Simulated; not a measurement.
# Ge2H2, r2SCAN: a self-consistent calculation at fixed positions

Program: an electronic-structure code (development build), plane waves with its own PAW datasets. The cell is a known structure type with other elements put in, at an estimated volume. It was generated, and needn't be a real material.

## Input

Lengths are in Å, energies in eV and positions fractional. Keys for the starting density, mixing and convergence are left out.

```yaml
crystal:
  lattice:
    - [3.947568, 0.0, 0.0]
    - [-1.973784, 3.418697, 0.0]
    - [0.0, 0.0, 5.565762]
  atoms:
    - { symbol: Ge, position: [0.3333, 0.6667, 0.075] }
    - { symbol: Ge, position: [0.6667, 0.3333, 0.925] }
    - { symbol: H, position: [0.3333, 0.6667, 0.337963] }
    - { symbol: H, position: [0.6667, 0.3333, 0.662037] }
kpoints:
  mp_grid: { grid: [5, 5, 3], shift: [0.0, 0.0, 0.5] }
magnetization:
  spin_polarized: false
scf:
  occupations: { method: gaussian, width: 0.1466 }
  lower_state_search: "off"
hamiltonian:
  pseudopotentials: { kind: paw }
  xc: r2scan
basis:
  ecutwfc: 500
```

## Result

- Free energy: -8637.1473 eV per cell, -2159.2868 eV per atom (its zero depends on the PAW datasets)
- Energy extrapolated to zero smearing: -8637.1473 eV per cell
- Valence electrons: 30
- k-points at the start of the run: 24
- Spin: not polarised

Electrons near each atom are the smooth valence density's integral over a sphere (radii in Å: Ge 1.40, H 0.66). The spheres may overlap, only waves up to 11 Å⁻¹ are summed, and the values aren't ionic charges.

| Atom | Electrons |
|---|---|
| Ge 1 | 13.31 |
| Ge 2 | 13.31 |
| H 3 | 0.73 |
| H 4 | 0.73 |

Long-wave Fourier components of the smooth valence density, as the integral over the cell of the density times exp(-iG·r), in electrons:

| h k l | d, Å | Re | Im |
|---|---|---|---|
| 0 0 1 | 5.566 | 21.0 | 0.00 |
| 1 0 0 | 3.419 | -11.1 | 0.00 |
| 0 1 0 | 3.419 | -11.1 | 0.00 |
| 1 -1 0 | 3.419 | -11.2 | 0.00 |
| 0 1 1 | 2.913 | 0.32 | 0.00 |
| 0 1 -1 | 2.913 | -16.6 | 0.00 |
| 1 0 1 | 2.913 | -16.6 | 0.00 |
| 1 0 -1 | 2.913 | 0.32 | 0.00 |
| 1 -1 1 | 2.913 | 0.31 | 0.00 |
| 1 -1 -1 | 2.913 | -16.7 | 0.00 |
| 0 0 2 | 2.783 | 10.4 | 0.00 |
| 1 0 2 | 2.158 | -14.4 | 0.00 |
| 1 0 -2 | 2.158 | 5.77 | 0.00 |
| 0 1 2 | 2.158 | 5.77 | 0.00 |

This state isn't known to be the ground state.
